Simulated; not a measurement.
# GeAg2S4Ba, r2SCAN: a self-consistent calculation at fixed positions

Program: an electronic-structure code (development build), plane waves with its own PAW datasets. The cell matches entry 7209358 of the Crystallography Open Database, at 1.032 times its volume per atom.

## Input

Lengths are in Å, energies in eV and positions fractional. Keys for the starting density, mixing and convergence are left out.

```yaml
crystal:
  lattice:
    - [-3.450492, 3.450492, 4.051347]
    - [3.450492, -3.450492, 4.051347]
    - [3.450492, 3.450492, -4.051347]
  atoms:
    - { symbol: Ge, position: [0.5, 0.5, 0.0] }
    - { symbol: Ag, position: [0.75, 0.25, 0.5] }
    - { symbol: Ag, position: [0.25, 0.75, 0.5] }
    - { symbol: S, position: [0.5323, 0.5323, 0.3766] }
    - { symbol: S, position: [0.4677, 0.8443, 0.0] }
    - { symbol: S, position: [0.1557, 0.1557, 0.6234] }
    - { symbol: S, position: [0.8443, 0.4677, 0.0] }
    - { symbol: Ba, position: [0.0, 0.0, 0.0] }
kpoints:
  mp_grid: { grid: [4, 4, 4], shift: [0.0, 0.0, 0.0] }
magnetization:
  spin_polarized: false
scf:
  occupations: { method: methfessel_paxton, width: 0.2689 }
  lower_state_search: "off"
hamiltonian:
  pseudopotentials: { kind: paw }
  xc: r2scan
basis:
  ecutwfc: 500
```

## Result

- Free energy: -29105.9552 eV per cell, -3638.2444 eV per atom (its zero depends on the PAW datasets)
- Energy extrapolated to zero smearing: -29105.9553 eV per cell
- Valence electrons: 86
- k-points at the start of the run: 13
- Spin: not polarised

Electrons near each atom are the smooth valence density's integral over a sphere (radii in Å: Ge 1.40, Ag 1.40, S 1.32, Ba 1.40). The spheres may overlap, only waves up to 11 Å⁻¹ are summed, and the values aren't ionic charges.

| Atom | Electrons |
|---|---|
| Ge 1 | 13.32 |
| Ag 2 | 17.95 |
| Ag 3 | 17.95 |
| S 4 | 5.39 |
| S 5 | 5.39 |
| S 6 | 5.39 |
| S 7 | 5.39 |
| Ba 8 | 7.29 |

Long-wave Fourier components of the smooth valence density, as its integral over the cell times exp(-iG·r), in electrons:

| h k l | d, Å | Re | Im |
|---|---|---|---|
| 0 1 0 | 5.254 | -9.29 | 0.00 |
| 0 1 -1 | 5.254 | -9.29 | 0.00 |
| 1 0 0 | 5.254 | -9.29 | 0.00 |
| 1 0 -1 | 5.254 | -9.29 | 0.00 |
| 0 0 1 | 4.880 | -11.6 | 0.00 |
| 1 -1 0 | 4.880 | -11.6 | 0.00 |
| 1 1 -1 | 4.051 | -19.6 | 0.00 |
| 1 -1 1 | 3.450 | 32.9 | 0.00 |
| 1 -1 -1 | 3.450 | 32.9 | 0.00 |
| 0 2 -1 | 3.117 | 38.7 | 8.95 |
| 1 1 0 | 3.117 | 38.7 | -8.95 |
| 1 1 -2 | 3.117 | 38.7 | -8.95 |
| 2 0 -1 | 3.117 | 38.7 | 8.95 |
| 0 1 -2 | 2.884 | -4.69 | 5.42 |

This state isn't known to be the ground state.
